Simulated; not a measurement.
# Se2Ti, PBE: a self-consistent calculation at fixed positions

Program: an electronic-structure code (development build), plane waves with its own PAW datasets. The cell is a known structure type with other elements put in, then strained and with its atoms displaced. It was generated, and needn't be a real material.

## Input

Lengths are in Å, energies in eV and positions fractional. Keys for the starting density, mixing and convergence are left out.

```yaml
crystal:
  lattice:
    - [3.579187, 0.024807, -0.019972]
    - [-1.76811, 3.070333, 0.016882]
    - [-0.033336, 0.013291, 6.012451]
  atoms:
    - { symbol: Se, position: [0.332652, 0.697235, 0.244069] }
    - { symbol: Se, position: [0.619224, 0.309446, 0.742618] }
    - { symbol: Ti, position: [0.982193, 0.000538, 0.986118] }
kpoints:
  mp_grid: { grid: [6, 6, 3], shift: [0.0, 0.0, 0.0] }
magnetization:
  spin_polarized: false
scf:
  occupations: { method: tetrahedron }
  lower_state_search: "off"
hamiltonian:
  pseudopotentials: { kind: paw }
  xc: pbe
basis:
  ecutwfc: 420
```

## Result

- Free energy: -13441.0917 eV per cell, -4480.3639 eV per atom (its zero depends on the PAW datasets)
- Valence electrons: 44
- k-points at the start of the run: 56
- Spin: not polarised

Electrons near each atom are the smooth valence density's integral over a sphere (radii in Å: Se 1.40, Ti 1.40). The spheres may overlap, only waves up to 11 Å⁻¹ are summed, and the values aren't ionic charges.

| Atom | Electrons |
|---|---|
| Se 1 | 15.05 |
| Se 2 | 15.10 |
| Ti 3 | 11.00 |

Long-wave Fourier components of the smooth valence density, as its integral over the cell times exp(-iG·r), in electrons:

| h k l | d, Å | Re | Im |
|---|---|---|---|
| 0 0 1 | 6.012 | 10.1 | 0.88 |
| 1 0 0 | 3.114 | -6.31 | -1.26 |
| 0 1 0 | 3.083 | -0.27 | 0.14 |
| 1 -1 0 | 3.076 | -4.04 | -1.14 |
| 0 0 2 | 3.006 | -14.6 | -0.56 |
| 1 0 -1 | 2.773 | 22.8 | 1.94 |
| 1 0 1 | 2.757 | -9.20 | -1.76 |
| 1 -1 -1 | 2.752 | -10.6 | -2.10 |
| 0 1 1 | 2.748 | 26.0 | 0.95 |
| 0 1 -1 | 2.738 | -12.5 | 0.60 |
| 1 -1 1 | 2.726 | 23.5 | 5.02 |
| 1 0 -2 | 2.171 | 15.7 | 0.37 |
| 1 -1 -2 | 2.163 | 14.0 | 0.47 |
| 0 1 2 | 2.157 | 10.9 | 1.26 |

This state isn't known to be the ground state.
